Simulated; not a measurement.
# Fe2O8Mn4, PBE +U: a self-consistent calculation at fixed positions

Program: an electronic-structure code (development build), plane waves with its own PAW datasets. The cell is a known structure type with other elements put in, at an estimated volume. It was generated, and needn't be a real material.

## Input

Lengths are in Å, energies in eV and positions fractional. Keys for the starting density, mixing and convergence are left out.

```yaml
crystal:
  lattice:
    - [0.0, 4.18695955, 4.18695955]
    - [4.18695955, 0.0, 4.18695955]
    - [4.18695955, 4.18695955, 0.0]
  atoms:
    - { symbol: Fe, position: [0.0, 0.0, 0.0], spin: 4.0 }
    - { symbol: Fe, position: [0.25, 0.25, 0.25], spin: 4.0 }
    - { symbol: O, position: [0.382, 0.382, 0.382], spin: 0.0 }
    - { symbol: O, position: [0.396, 0.868, 0.868], spin: 0.0 }
    - { symbol: O, position: [0.382, 0.382, 0.854], spin: 0.0 }
    - { symbol: O, position: [0.868, 0.396, 0.868], spin: 0.0 }
    - { symbol: O, position: [0.854, 0.382, 0.382], spin: 0.0 }
    - { symbol: O, position: [0.868, 0.868, 0.868], spin: 0.0 }
    - { symbol: O, position: [0.382, 0.854, 0.382], spin: 0.0 }
    - { symbol: O, position: [0.868, 0.868, 0.396], spin: 0.0 }
    - { symbol: Mn, position: [0.625, 0.625, 0.625], spin: -4.5 }
    - { symbol: Mn, position: [0.125, 0.625, 0.625], spin: -4.5 }
    - { symbol: Mn, position: [0.625, 0.625, 0.125], spin: -4.5 }
    - { symbol: Mn, position: [0.625, 0.125, 0.625], spin: -4.5 }
kpoints:
  mp_grid: { grid: [4, 4, 4], shift: [0.0, 0.0, 0.0] }
magnetization:
  spin_polarized: true
scf:
  occupations: { method: fermi_dirac, width: 0.0485 }
hamiltonian:
  pseudopotentials: { kind: paw }
  xc: pbe
  hubbard:
    projectors: all-electron-ortho-atomic
    sites:
      - { species: Fe, l: d, u_eff: 6.37 }
      - { species: Mn, l: d, u_eff: 5.08 }
basis:
  ecutwfc: 420
```

## Result

- Free energy: -29083.5907 eV per cell, -2077.3993 eV per atom (its zero depends on the PAW datasets)
- Energy extrapolated to zero smearing: -29083.5713 eV per cell
- Valence electrons: 140
- k-points at the start of the run: 8
- Spin: collinear
- Total spin moment of the cell: about -8.0 μB

Electrons near each atom are the smooth valence density's integral over a sphere (radii in Å: Fe 1.40, O 0.95, Mn 1.40). The spheres may overlap, only waves up to 11 Å⁻¹ are summed, and the values aren't ionic charges. The spin moments are the program's own, from other spheres that don't overlap.

| Atom | Electrons | Spin moment, μB |
|---|---|---|
| Fe 1 | 15.90 | 3.70 |
| Fe 2 | 15.90 | 3.70 |
| O 3 | 5.77 | 0.15 |
| O 4 | 5.77 | 0.15 |
| O 5 | 5.77 | 0.15 |
| O 6 | 5.77 | 0.15 |
| O 7 | 5.77 | 0.15 |
| O 8 | 5.77 | 0.15 |
| O 9 | 5.77 | 0.15 |
| O 10 | 5.77 | 0.15 |
| Mn 11 | 14.84 | -3.83 |
| Mn 12 | 14.84 | -3.83 |
| Mn 13 | 14.84 | -3.83 |
| Mn 14 | 14.84 | -3.83 |

Long-wave Fourier components of the smooth valence density, as its integral over the cell times exp(-iG·r), in electrons:

| h k l | d, Å | Re | Im |
|---|---|---|---|
| 0 0 1 | 4.835 | -6.33 | 6.33 |
| 0 1 0 | 4.835 | -6.33 | 6.33 |
| 1 0 0 | 4.835 | -6.33 | 6.33 |
| 1 1 1 | 4.835 | -6.33 | -6.33 |
| 0 1 -1 | 2.961 | 22.4 | 0.00 |
| 1 0 -1 | 2.961 | 22.4 | 0.00 |
| 1 1 2 | 2.961 | 22.4 | 0.00 |
| 1 2 1 | 2.961 | 22.4 | 0.00 |
| 1 -1 0 | 2.961 | 22.4 | 0.00 |
| 2 1 1 | 2.961 | 22.4 | 0.00 |
| 0 1 2 | 2.525 | 22.6 | 22.6 |
| 0 2 1 | 2.525 | 22.6 | 22.6 |
| 1 0 2 | 2.525 | 22.6 | 22.6 |
| 1 1 -1 | 2.525 | 22.6 | -22.6 |

This state isn't known to be the ground state.
